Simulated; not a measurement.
# Sm2O2, PBEsol: a self-consistent calculation at fixed positions

Program: an electronic-structure code (development build), plane waves with its own PAW datasets. The cell is a known structure type with other elements put in, at an estimated volume. It was generated, and needn't be a real material.

## Input

Lengths are in Å, energies in eV and positions fractional. Keys for the starting density, mixing and convergence are left out.

```yaml
crystal:
  lattice:
    - [2.56546178, 2.56546178, 0.0]
    - [-2.56546178, 2.56546178, 0.0]
    - [0.0, 0.0, 5.13092356]
  atoms:
    - { symbol: Sm, position: [0.0, 0.0, 0.0], spin: 6.0 }
    - { symbol: Sm, position: [0.5, 0.5, 0.5], spin: 6.0 }
    - { symbol: O, position: [0.0, 0.0, 0.5] }
    - { symbol: O, position: [0.5, 0.5, 0.0] }
kpoints:
  mp_grid: { grid: [5, 5, 4], shift: [0.0, 0.0, 0.5] }
magnetization:
  spin_polarized: true
scf:
  occupations: { method: fermi_dirac, width: 0.0363 }
hamiltonian:
  pseudopotentials: { kind: paw }
  xc: pbesol
basis:
  ecutwfc: 420
```

## Result

- Free energy: -17417.6367 eV per cell, -4354.4092 eV per atom (its zero depends on the PAW datasets)
- Energy extrapolated to zero smearing: -17417.5915 eV per cell
- Valence electrons: 44
- k-points at the start of the run: 12
- Spin: collinear
- Total spin moment of the cell: about 11.8 μB

Electrons near each atom are the smooth valence density's integral over a sphere (radii in Å: Sm 1.40, O 0.95). The spheres may overlap, only waves up to 11 Å⁻¹ are summed, and the values aren't ionic charges. The spin moments are the program's own, from other spheres that don't overlap.

| Atom | Electrons | Spin moment, μB |
|---|---|---|
| Sm 1 | 13.82 | 5.52 |
| Sm 2 | 13.82 | 5.52 |
| O 3 | 5.58 | -0.09 |
| O 4 | 5.58 | -0.09 |

Long-wave Fourier components of the smooth valence density, as its integral over the cell times exp(-iG·r), in electrons:

| h k l | d, Å | Re | Im |
|---|---|---|---|
| 0 1 1 | 2.962 | 8.43 | 0.00 |
| 0 1 -1 | 2.962 | 8.43 | 0.00 |
| 1 0 1 | 2.962 | 8.43 | 0.00 |
| 1 0 -1 | 2.962 | 8.43 | 0.00 |
| 0 0 2 | 2.566 | 22.9 | 0.00 |
| 1 1 0 | 2.566 | 22.9 | 0.00 |
| 1 -1 0 | 2.566 | 22.9 | 0.00 |
| 0 2 0 | 1.814 | 13.6 | 0.00 |
| 1 1 2 | 1.814 | 13.6 | 0.00 |
| 1 1 -2 | 1.814 | 13.6 | 0.00 |
| 1 -1 2 | 1.814 | 13.6 | 0.00 |
| 1 -1 -2 | 1.814 | 13.6 | 0.00 |
| 2 0 0 | 1.814 | 13.6 | 0.00 |
| 0 1 3 | 1.547 | 2.14 | 0.00 |

This state isn't known to be the ground state. An open f shell has many self-consistent states, and a run often ends in a higher one.
